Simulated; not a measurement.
# SeK2, a composed functional: a self-consistent calculation at fixed positions

Program: an electronic-structure code (development build), plane waves with its own PAW datasets. The cell matches entry 1011376 of the Crystallography Open Database, at 0.991 times its volume per atom.

## Input

Lengths are in Å, energies in eV and positions fractional. Keys for the starting density, mixing and convergence are left out.

```yaml
crystal:
  lattice:
    - [0.0, 3.82614811, 3.82614811]
    - [3.82614811, 0.0, 3.82614811]
    - [3.82614811, 3.82614811, 0.0]
  atoms:
    - { symbol: Se, position: [0.0, 0.0, 0.0] }
    - { symbol: K, position: [0.25, 0.25, 0.25] }
    - { symbol: K, position: [0.75, 0.75, 0.75] }
kpoints:
  mp_grid: { grid: [4, 4, 4], shift: [0.0, 0.0, 0.0] }
magnetization:
  spin_polarized: false
scf:
  occupations: { method: fermi_dirac }
  lower_state_search: "off"
hamiltonian:
  pseudopotentials: { kind: paw }
  xc: { exchange: { rpbe: 0.73, slater: 0.27 }, correlation: pbe }
basis:
  ecutwfc: 420
```

## Result

- Free energy: -8491.4667 eV per cell, -2830.4889 eV per atom (its zero depends on the PAW datasets)
- Energy extrapolated to zero smearing: -8491.4667 eV per cell
- Valence electrons: 34
- k-points at the start of the run: 8
- Spin: not polarised

Electrons near each atom are the smooth valence density's integral over a sphere (radii in Å: Se 1.40, K 1.40). The spheres may overlap, only waves up to 11 Å⁻¹ are summed, and the values aren't ionic charges.

| Atom | Electrons |
|---|---|
| Se 1 | 15.02 |
| K 2 | 7.86 |
| K 3 | 7.86 |

Long-wave Fourier components of the smooth valence density, as its integral over the cell times exp(-iG·r), in electrons:

| h k l | d, Å | Re | Im |
|---|---|---|---|
| 1 1 1 | 4.418 | 13.5 | 0.00 |
| 0 0 1 | 4.418 | 13.5 | 0.00 |
| 0 1 0 | 4.418 | 13.5 | 0.00 |
| 1 0 0 | 4.418 | 13.5 | 0.00 |
| 0 1 1 | 3.826 | 0.47 | 0.00 |
| 1 0 1 | 3.826 | 0.47 | 0.00 |
| 1 1 0 | 3.826 | 0.47 | 0.00 |
| 1 1 2 | 2.705 | 19.2 | 0.00 |
| 1 2 1 | 2.705 | 19.2 | 0.00 |
| 1 -1 0 | 2.705 | 19.2 | 0.00 |
| 2 1 1 | 2.705 | 19.2 | 0.00 |
| 0 1 -1 | 2.705 | 19.2 | 0.00 |
| 1 0 -1 | 2.705 | 19.2 | 0.00 |
| 0 1 2 | 2.307 | 8.77 | 0.00 |

This state isn't known to be the ground state.
